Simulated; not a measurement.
# Br4Zn8N4, r2SCAN: a self-consistent calculation at fixed positions

Program: an electronic-structure code (development build), plane waves with its own PAW datasets. The cell is a known structure type with other elements put in, at an estimated volume, with no exact symmetry. It was generated, and needn't be a real material.

## Input

Lengths are in Å, energies in eV and positions fractional. Keys for the starting density, mixing and convergence are left out.

```yaml
crystal:
  lattice:
    - [6.19139487, -0.0338831, -0.06201915]
    - [-0.04165992, 7.48612233, -0.16153252]
    - [-0.06074335, -0.12867721, 6.03221355]
  atoms:
    - { symbol: Br, position: [0.450764, 0.391047, 0.387141] }
    - { symbol: Br, position: [0.580322, 0.628794, 0.861097] }
    - { symbol: Br, position: [0.082671, 0.876719, 0.891398] }
    - { symbol: Br, position: [0.91707, 0.091145, 0.370082] }
    - { symbol: Zn, position: [0.624163, 0.691698, 0.353286] }
    - { symbol: Zn, position: [0.354166, 0.33665, 0.832452] }
    - { symbol: Zn, position: [0.865776, 0.166978, 0.856721] }
    - { symbol: Zn, position: [0.143874, 0.815804, 0.358069] }
    - { symbol: Zn, position: [0.504488, 0.945203, 0.652065] }
    - { symbol: Zn, position: [0.517995, 0.020886, 0.176937] }
    - { symbol: Zn, position: [0.011831, 0.446123, 0.167279] }
    - { symbol: Zn, position: [0.968521, 0.548131, 0.689445] }
    - { symbol: "N", position: [0.434223, 0.873211, 0.372472] }
    - { symbol: "N", position: [0.558689, 0.135732, 0.890087] }
    - { symbol: "N", position: [0.044256, 0.379068, 0.883002] }
    - { symbol: "N", position: [0.930465, 0.629641, 0.381129] }
kpoints:
  mp_grid: { grid: [3, 3, 3], shift: [0.5, 0.5, 0.5] }
magnetization:
  spin_polarized: false
scf:
  occupations: { method: gaussian, width: 0.1009 }
  lower_state_search: "off"
hamiltonian:
  pseudopotentials: { kind: paw }
  xc: r2scan
basis:
  ecutwfc: 500
```

## Result

- Free energy: -39322.7755 eV per cell, -2457.6735 eV per atom (its zero depends on the PAW datasets)
- Energy extrapolated to zero smearing: -39322.7755 eV per cell
- Valence electrons: 144
- k-points at the start of the run: 14
- Spin: not polarised

Electrons near each atom are the smooth valence density's integral over a sphere (radii in Å: Br 1.40, Zn 1.40, N 1.02). The spheres may overlap, only waves up to 11 Å⁻¹ are summed, and the values aren't ionic charges.

| Atom | Electrons |
|---|---|
| Br 1 | 6.16 |
| Br 2 | 6.18 |
| Br 3 | 6.14 |
| Br 4 | 6.16 |
| Zn 5 | 11.85 |
| Zn 6 | 11.39 |
| Zn 7 | 11.60 |
| Zn 8 | 11.81 |
| Zn 9 | 11.75 |
| Zn 10 | 11.88 |
| Zn 11 | 11.81 |
| Zn 12 | 11.71 |
| N 13 | 5.30 |
| N 14 | 4.87 |
| N 15 | 5.09 |
| N 16 | 4.92 |

Long-wave Fourier components of the smooth valence density, as its integral over the cell times exp(-iG·r), in electrons:

| h k l | d, Å | Re | Im |
|---|---|---|---|
| 0 1 0 | 7.481 | 0.93 | 4.82 |
| 1 0 0 | 6.190 | -0.96 | 3.00 |
| 0 0 1 | 6.027 | -1.09 | 0.29 |
| 1 -1 0 | 4.797 | -25.1 | 4.86 |
| 0 1 -1 | 4.795 | -20.6 | -22.7 |
| 1 1 0 | 4.742 | -24.7 | -1.65 |
| 0 1 1 | 4.598 | 17.7 | -30.7 |
| 1 0 -1 | 4.363 | 5.93 | -1.76 |
| 1 0 1 | 4.275 | 4.21 | 1.68 |
| 1 1 -1 | 3.807 | 8.08 | 7.47 |
| 1 -1 1 | 3.775 | -5.90 | 11.9 |
| 0 2 0 | 3.740 | 10.5 | 5.20 |
| 1 -1 -1 | 3.732 | 2.96 | 5.47 |
| 1 1 1 | 3.651 | -8.18 | 6.34 |

This state isn't known to be the ground state.
